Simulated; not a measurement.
# Al2Se2O4S6, PBE: a self-consistent calculation at fixed positions

Program: an electronic-structure code (development build), plane waves with its own PAW datasets. The cell is a known structure type with other elements put in, at an estimated volume. It was generated, and needn't be a real material.

## Input

Lengths are in Å, energies in eV and positions fractional. Keys for the starting density, mixing and convergence are left out.

```yaml
crystal:
  lattice:
    - [6.064861, 0.0, 0.0]
    - [-2.37545, 6.801858, 0.0]
    - [-2.190554, -1.359566, 7.213578]
  atoms:
    - { symbol: Al, position: [0.29391, 0.80173, 0.15625] }
    - { symbol: Al, position: [0.70609, 0.19827, 0.84375] }
    - { symbol: Se, position: [0.38633, 0.75372, 0.77283] }
    - { symbol: Se, position: [0.61367, 0.24628, 0.22717] }
    - { symbol: O, position: [0.382, 0.7677, 0.9637] }
    - { symbol: O, position: [0.618, 0.2323, 0.0363] }
    - { symbol: O, position: [0.5814, 0.9379, 0.7692] }
    - { symbol: O, position: [0.4186, 0.0621, 0.2308] }
    - { symbol: S, position: [0.46215, 0.67201, 0.35508] }
    - { symbol: S, position: [0.53785, 0.32799, 0.64492] }
    - { symbol: S, position: [0.91884, 0.71687, 0.08914] }
    - { symbol: S, position: [0.08116, 0.28313, 0.91086] }
    - { symbol: S, position: [0.07711, 0.79712, 0.63785] }
    - { symbol: S, position: [0.92289, 0.20288, 0.36215] }
kpoints:
  mp_grid: { grid: [4, 3, 3], shift: [0.5, 0.5, 0.5] }
magnetization:
  spin_polarized: false
scf:
  occupations: { method: fermi_dirac }
  lower_state_search: "off"
hamiltonian:
  pseudopotentials: { kind: paw }
  xc: pbe
basis:
  ecutwfc: 420
```

## Result

- Free energy: -19680.5126 eV per cell, -1405.7509 eV per atom (its zero depends on the PAW datasets)
- Energy extrapolated to zero smearing: -19680.2197 eV per cell
- Valence electrons: 98
- k-points at the start of the run: 18
- Spin: not polarised

Electrons near each atom are the smooth valence density's integral over a sphere (radii in Å: Al 1.40, Se 1.40, O 0.95, S 1.32). The spheres may overlap, only waves up to 11 Å⁻¹ are summed, and the values aren't ionic charges.

| Atom | Electrons |
|---|---|
| Al 1 | 4.06 |
| Al 2 | 4.06 |
| Se 3 | 18.69 |
| Se 4 | 18.69 |
| O 5 | 6.24 |
| O 6 | 6.24 |
| O 7 | 6.23 |
| O 8 | 6.23 |
| S 9 | 5.17 |
| S 10 | 5.17 |
| S 11 | 5.19 |
| S 12 | 5.19 |
| S 13 | 5.38 |
| S 14 | 5.38 |

Long-wave Fourier components of the smooth valence density, as its integral over the cell times exp(-iG·r), in electrons:

| h k l | d, Å | Re | Im |
|---|---|---|---|
| 0 0 1 | 7.214 | 14.8 | 0.00 |
| 0 1 0 | 6.684 | 9.70 | 0.00 |
| 0 1 -1 | 5.430 | 28.8 | 0.00 |
| 1 0 0 | 5.406 | -31.9 | 0.00 |
| 1 -1 0 | 5.250 | -33.2 | 0.00 |
| 1 0 -1 | 5.231 | -20.5 | 0.00 |
| 1 -1 -1 | 4.647 | 9.87 | 0.00 |
| 0 1 1 | 4.505 | -23.4 | 0.00 |
| 1 -1 1 | 3.931 | -29.9 | 0.00 |
| 1 0 1 | 3.771 | 8.19 | 0.00 |
| 1 1 -1 | 3.739 | -15.2 | 0.00 |
| 0 0 2 | 3.607 | -24.0 | 0.00 |
| 1 1 0 | 3.606 | 17.5 | 0.00 |
| 1 0 -2 | 3.597 | 16.4 | 0.00 |

This state isn't known to be the ground state.
